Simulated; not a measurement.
# Si2Cu2Lu2, ωPBEh: a self-consistent calculation at fixed positions

Program: an electronic-structure code (development build), plane waves with its own PAW datasets. The cell is strained, with displaced atoms. It was generated, and needn't be a real material.

## Input

Lengths are in Å, energies in eV and positions fractional. Keys for the starting density, mixing and convergence are left out.

```yaml
crystal:
  lattice:
    - [2.01113, 3.58206, -0.005519]
    - [-1.940396, 3.541221, 0.04844]
    - [-0.091979, 0.042241, 7.134054]
  atoms:
    - { symbol: Si, position: [0.342833, 0.320509, 0.749613] }
    - { symbol: Si, position: [0.685122, 0.646859, 0.248722] }
    - { symbol: Cu, position: [0.328613, 0.330295, 0.252938], spin: 1.0 }
    - { symbol: Cu, position: [0.681617, 0.657572, 0.751454], spin: 1.0 }
    - { symbol: Lu, position: [0.990262, 0.002823, 0.00494] }
    - { symbol: Lu, position: [0.982879, 0.019301, 0.495968] }
kpoints:
  mp_grid: { grid: [3, 3, 2], shift: [0, 0, 0] }
magnetization:
  spin_polarized: true
scf:
  occupations: { method: methfessel_paxton, width: 0.0147 }
hamiltonian:
  pseudopotentials: { kind: paw }
  xc: wpbeh
basis:
  ecutwfc: 420
```

## Result

The hybrid ran on the mesh above. Its free energy and density were then corrected to a 5×5×3 mesh, by adding the change that a PBE run showed between the two meshes.

- Free energy: -43972.5633 eV per cell, -7328.7606 eV per atom (its zero depends on the PAW datasets)
- Valence electrons: 96
- k-points at the start of the run: 10
- Spin: collinear, with every site's spin moment under 0.01 μB

Electrons near each atom are the smooth valence density's integral over a sphere (radii in Å: Si 1.40, Cu 1.40, Lu 1.40). The spheres may overlap, only waves up to 11 Å⁻¹ are summed, and the values aren't ionic charges.

| Atom | Electrons |
|---|---|
| Si 1 | 3.64 |
| Si 2 | 3.71 |
| Cu 3 | 19.03 |
| Cu 4 | 18.99 |
| Lu 5 | 22.89 |
| Lu 6 | 22.90 |

Long-wave Fourier components of the smooth valence density, as the integral over the cell of the density times exp(-iG·r), in electrons:

| h k l | d, Å | Re | Im |
|---|---|---|---|
| 0 0 1 | 7.132 | -0.15 | -1.30 |
| 0 0 2 | 3.566 | 2.88 | 0.61 |
| 1 1 0 | 3.561 | 19.0 | 0.42 |
| 1 0 0 | 3.485 | 21.7 | 3.75 |
| 0 1 0 | 3.425 | 19.2 | -3.35 |
| 1 1 1 | 3.202 | 23.1 | -0.22 |
| 1 1 -1 | 3.170 | -23.0 | 1.52 |
| 1 0 -1 | 3.153 | 24.5 | -0.10 |
| 0 1 1 | 3.123 | -23.2 | 0.46 |
| 1 0 1 | 3.109 | -24.2 | -0.76 |
| 0 1 -1 | 3.053 | 23.5 | 3.87 |
| 1 1 2 | 2.535 | 45.4 | 0.00 |
| 1 0 -2 | 2.514 | 42.6 | 2.61 |
| 0 1 2 | 2.507 | 44.9 | -2.07 |

This state isn't known to be the ground state.
